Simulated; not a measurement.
# Br2Sb4, r2SCAN: a self-consistent calculation at fixed positions

Program: an electronic-structure code (development build), plane waves with its own PAW datasets. The cell is a known structure type with other elements put in, at an estimated volume. It was generated, and needn't be a real material.

## Input

Lengths are in Å, energies in eV and positions fractional. Keys for the starting density, mixing and convergence are left out.

```yaml
crystal:
  lattice:
    - [0.0, 6.064629, 0.0]
    - [7.479353, -3.032314, 0.0]
    - [3.238416, 0.0, -6.913271]
  atoms:
    - { symbol: Br, position: [0.818, 0.636, 0.631] }
    - { symbol: Br, position: [0.182, 0.364, 0.369] }
    - { symbol: Sb, position: [0.145, 0.29, 0.895] }
    - { symbol: Sb, position: [0.855, 0.71, 0.105] }
    - { symbol: Sb, position: [0.524, 0.048, 0.743] }
    - { symbol: Sb, position: [0.476, 0.952, 0.257] }
kpoints:
  mp_grid: { grid: [3, 3, 3], shift: [0.0, 0.0, 0.5] }
magnetization:
  spin_polarized: false
scf:
  occupations: { method: cold, width: 0.1739 }
  lower_state_search: "off"
hamiltonian:
  pseudopotentials: { kind: paw }
  xc: r2scan
basis:
  ecutwfc: 500
```

## Result

- Free energy: -31575.2926 eV per cell, -5262.5488 eV per atom (its zero depends on the PAW datasets)
- Energy extrapolated to zero smearing: -31575.2882 eV per cell
- Valence electrons: 74
- k-points at the start of the run: 10
- Spin: not polarised

Electrons near each atom are the smooth valence density's integral over a sphere (radii in Å: Br 1.40, Sb 1.40). The spheres may overlap, only waves up to 11 Å⁻¹ are summed, and the values aren't ionic charges.

| Atom | Electrons |
|---|---|
| Br 1 | 5.91 |
| Br 2 | 5.91 |
| Sb 3 | 12.61 |
| Sb 4 | 12.61 |
| Sb 5 | 12.66 |
| Sb 6 | 12.66 |

Long-wave Fourier components of the smooth valence density, as its integral over the cell times exp(-iG·r), in electrons:

| h k l | d, Å | Re | Im |
|---|---|---|---|
| 0 0 1 | 6.913 | 11.4 | 0.00 |
| 0 1 0 | 6.773 | 10.7 | 0.00 |
| 0 1 1 | 6.375 | 15.7 | 0.00 |
| 1 0 0 | 5.535 | -4.66 | 0.00 |
| 1 -1 0 | 5.535 | -4.66 | 0.00 |
| 1 0 1 | 4.740 | 10.2 | 0.00 |
| 1 -1 -1 | 4.740 | 10.2 | 0.00 |
| 0 1 -1 | 4.054 | -15.3 | 0.00 |
| 1 0 -1 | 3.996 | 7.42 | 0.00 |
| 1 -1 1 | 3.996 | 7.42 | 0.00 |
| 0 1 2 | 3.800 | 4.54 | 0.00 |
| 1 1 1 | 3.780 | -11.1 | 0.00 |
| 1 -2 -1 | 3.780 | -11.1 | 0.00 |
| 0 2 1 | 3.730 | -2.71 | 0.00 |

This state isn't known to be the ground state.
